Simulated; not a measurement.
# BiRb2NaF6, PBE: a self-consistent calculation at fixed positions

Program: an electronic-structure code (development build), plane waves with its own PAW datasets. The cell is strained, with displaced atoms. It was generated, and needn't be a real material.

## Input

Lengths are in Å, energies in eV and positions fractional. Keys for the starting density, mixing and convergence are left out.

```yaml
crystal:
  lattice:
    - [0.110661, 4.531049, 4.614176]
    - [4.453518, 0.051203, 4.673633]
    - [4.487328, 4.624317, 0.017393]
  atoms:
    - { symbol: Bi, position: [0.988316, 0.986973, 0.008505] }
    - { symbol: Rb, position: [0.237306, 0.269735, 0.254704] }
    - { symbol: Rb, position: [0.748219, 0.77182, 0.745904] }
    - { symbol: Na, position: [0.492647, 0.490915, 0.501942] }
    - { symbol: F, position: [0.749169, 0.24677, 0.250097] }
    - { symbol: F, position: [0.263634, 0.733086, 0.24344] }
    - { symbol: F, position: [0.235103, 0.766102, 0.747167] }
    - { symbol: F, position: [0.787888, 0.23186, 0.740212] }
    - { symbol: F, position: [0.239528, 0.224367, 0.776626] }
    - { symbol: F, position: [0.804385, 0.716398, 0.237338] }
kpoints:
  mp_grid: { grid: [4, 4, 4], shift: [0.0, 0.5, 0.5] }
magnetization:
  spin_polarized: false
scf:
  occupations: { method: fermi_dirac, width: 0.0122 }
  lower_state_search: "off"
hamiltonian:
  pseudopotentials: { kind: paw }
  xc: pbe
basis:
  ecutwfc: 420
```

## Result

- Free energy: -25277.1465 eV per cell, -2527.7146 eV per atom (its zero depends on the PAW datasets)
- Energy extrapolated to zero smearing: -25277.1465 eV per cell
- Valence electrons: 84
- k-points at the start of the run: 32
- Spin: not polarised

Electrons near each atom are the smooth valence density's integral over a sphere (radii in Å: Bi 1.40, Rb 1.40, Na 1.40, F 0.96). The spheres may overlap, only waves up to 11 Å⁻¹ are summed, and the values aren't ionic charges.

| Atom | Electrons |
|---|---|
| Bi 1 | 12.82 |
| Rb 2 | 7.45 |
| Rb 3 | 7.44 |
| Na 4 | 8.40 |
| F 5 | 6.71 |
| F 6 | 6.69 |
| F 7 | 6.72 |
| F 8 | 6.71 |
| F 9 | 6.69 |
| F 10 | 6.72 |

Long-wave Fourier components of the smooth valence density, as its integral over the cell times exp(-iG·r), in electrons:

| h k l | d, Å | Re | Im |
|---|---|---|---|
| 1 1 1 | 5.303 | 5.13 | 0.37 |
| 0 0 1 | 5.275 | 4.64 | -0.65 |
| 0 1 0 | 5.219 | 4.20 | 0.36 |
| 1 0 0 | 5.130 | 8.21 | -0.06 |
| 1 1 0 | 4.635 | 19.1 | 2.34 |
| 1 0 1 | 4.550 | 18.8 | -0.23 |
| 0 1 1 | 4.413 | 18.6 | 6.49 |
| 0 1 -1 | 3.263 | 13.2 | -3.43 |
| 2 1 1 | 3.231 | 13.4 | 6.13 |
| 1 2 1 | 3.224 | 12.6 | -0.09 |
| 1 1 2 | 3.220 | 12.8 | -1.23 |
| 1 0 -1 | 3.169 | 12.9 | 0.03 |
| 1 -1 0 | 3.118 | 11.9 | -0.10 |
| 2 2 1 | 2.792 | 0.32 | 0.34 |

This state isn't known to be the ground state.
